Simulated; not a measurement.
# TlCs3B, PBE: a self-consistent calculation at fixed positions

Program: an electronic-structure code (development build), plane waves with its own PAW datasets. The cell is a known structure type with other elements put in, then strained and with its atoms displaced. It was generated, and needn't be a real material.

## Input

Lengths are in Å, energies in eV and positions fractional. Keys for the starting density, mixing and convergence are left out.

```yaml
crystal:
  lattice:
    - [5.646399, -0.007691, -0.00211]
    - [-0.007691, 5.652571, -0.003265]
    - [-0.00211, -0.003265, 5.658407]
  atoms:
    - { symbol: Tl, position: [0.995706, 0.015874, 0.990015] }
    - { symbol: Cs, position: [0.013879, 0.516622, 0.504154] }
    - { symbol: Cs, position: [0.504607, 0.009658, 0.498713] }
    - { symbol: Cs, position: [0.504871, 0.501328, 0.988238] }
    - { symbol: B, position: [0.488501, 0.499773, 0.503125] }
kpoints:
  mp_grid: { grid: [3, 3, 3], shift: [0.0, 0.0, 0.5] }
magnetization:
  spin_polarized: false
scf:
  occupations: { method: fermi_dirac }
  lower_state_search: "off"
hamiltonian:
  pseudopotentials: { kind: paw }
  xc: pbe
basis:
  ecutwfc: 420
```

## Result

- Free energy: -28606.7094 eV per cell, -5721.3419 eV per atom (its zero depends on the PAW datasets)
- Energy extrapolated to zero smearing: -28606.5749 eV per cell
- Valence electrons: 43
- k-points at the start of the run: 14
- Spin: not polarised

Electrons near each atom are the smooth valence density's integral over a sphere (radii in Å: Tl 1.40, Cs 1.40, B 1.15). The spheres may overlap, only waves up to 11 Å⁻¹ are summed, and the values aren't ionic charges.

| Atom | Electrons |
|---|---|
| Tl 1 | 11.24 |
| Cs 2 | 6.74 |
| Cs 3 | 6.74 |
| Cs 4 | 6.72 |
| B 5 | 2.41 |

Long-wave Fourier components of the smooth valence density, as its integral over the cell times exp(-iG·r), in electrons:

| h k l | d, Å | Re | Im |
|---|---|---|---|
| 0 0 1 | 5.658 | 1.73 | 1.30 |
| 0 1 0 | 5.653 | 1.72 | -0.73 |
| 1 0 0 | 5.646 | 1.73 | -0.05 |
| 0 1 -1 | 4.001 | 6.23 | -1.07 |
| 1 -1 0 | 4.000 | 6.21 | 0.93 |
| 1 0 -1 | 3.998 | 6.35 | 0.44 |
| 0 1 1 | 3.997 | 6.30 | -1.03 |
| 1 0 1 | 3.995 | 6.33 | 1.12 |
| 1 1 0 | 3.989 | 6.34 | 0.60 |
| 1 -1 1 | 3.267 | 16.2 | 1.63 |
| 1 -1 -1 | 3.266 | 16.3 | 0.25 |
| 1 1 -1 | 3.263 | 16.2 | -2.44 |
| 1 1 1 | 3.258 | 16.2 | -1.06 |
| 0 0 2 | 2.829 | 15.5 | 1.03 |

This state isn't known to be the ground state.
